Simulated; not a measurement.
# TmK3O8V2, a composed functional: a self-consistent calculation at fixed positions

Program: an electronic-structure code (development build), plane waves with its own PAW datasets. The cell matches entry 4331330 of the Crystallography Open Database, at 1.000 times its volume per atom.

## Input

Lengths are in Å, energies in eV and positions fractional. Keys for the starting density, mixing and convergence are left out.

```yaml
crystal:
  lattice:
    - [5.8835, 0.0, 0.0]
    - [-2.94175, 5.09526, 0.0]
    - [0.0, 0.0, 7.6085]
  atoms:
    - { symbol: Tm, position: [0.0, 0.0, 0.5] }
    - { symbol: K, position: [0.6667, 0.3333, 0.7033] }
    - { symbol: K, position: [0.3333, 0.6667, 0.2967] }
    - { symbol: O, position: [0.6667, 0.3333, 0.037] }
    - { symbol: O, position: [0.3333, 0.6667, 0.963] }
    - { symbol: O, position: [0.174, 0.826, 0.6712] }
    - { symbol: O, position: [0.174, 0.348, 0.6712] }
    - { symbol: O, position: [0.652, 0.826, 0.6712] }
    - { symbol: O, position: [0.826, 0.174, 0.3288] }
    - { symbol: O, position: [0.348, 0.174, 0.3288] }
    - { symbol: O, position: [0.826, 0.652, 0.3288] }
    - { symbol: V, position: [0.6667, 0.3333, 0.2515] }
    - { symbol: V, position: [0.3333, 0.6667, 0.7485] }
    - { symbol: K, position: [0.0, 0.0, 0.0] }
kpoints:
  mp_grid: { grid: [4, 4, 3], shift: [0.0, 0.0, 0.0] }
magnetization:
  spin_polarized: false
scf:
  occupations: { method: fermi_dirac, width: 0.0153 }
  lower_state_search: standard
hamiltonian:
  pseudopotentials: { kind: paw }
  xc: { exchange: r2scan, correlation: pbe }
basis:
  ecutwfc: 500
```

## Result

- Free energy: -27946.5703 eV per cell, -1996.1836 eV per atom (its zero depends on the PAW datasets)
- Energy extrapolated to zero smearing: -27946.5641 eV per cell
- Valence electrons: 124
- k-points at the start of the run: 17
- Spin: not polarised

Electrons near each atom are the smooth valence density's integral over a sphere (radii in Å: Tm 1.40, K 1.40, O 0.95, V 1.40). The spheres may overlap, only waves up to 11 Å⁻¹ are summed, and the values aren't ionic charges.

| Atom | Electrons |
|---|---|
| Tm 1 | 21.02 |
| K 2 | 7.86 |
| K 3 | 7.86 |
| O 4 | 5.77 |
| O 5 | 5.77 |
| O 6 | 5.79 |
| O 7 | 5.79 |
| O 8 | 5.79 |
| O 9 | 5.79 |
| O 10 | 5.79 |
| O 11 | 5.79 |
| V 12 | 14.98 |
| V 13 | 14.98 |
| K 14 | 7.79 |

Long-wave Fourier components of the smooth valence density, as its integral over the cell times exp(-iG·r), in electrons:

| h k l | d, Å | Re | Im |
|---|---|---|---|
| 0 0 1 | 7.609 | -23.3 | 0.00 |
| 1 -1 0 | 5.095 | 7.03 | 0.00 |
| 0 1 0 | 5.095 | 7.06 | 0.00 |
| 1 0 0 | 5.095 | 7.06 | 0.00 |
| 1 -1 1 | 4.234 | -34.4 | 0.00 |
| 1 -1 -1 | 4.234 | 0.68 | 0.00 |
| 0 1 1 | 4.234 | -34.4 | 0.00 |
| 0 1 -1 | 4.234 | 0.69 | 0.00 |
| 1 0 1 | 4.234 | 0.69 | 0.00 |
| 1 0 -1 | 4.234 | -34.4 | 0.00 |
| 0 0 2 | 3.804 | -12.9 | 0.00 |
| 1 -1 2 | 3.048 | 26.7 | 0.00 |
| 1 -1 -2 | 3.048 | 28.4 | 0.00 |
| 0 1 2 | 3.048 | 26.6 | 0.00 |

This state isn't known to be the ground state.
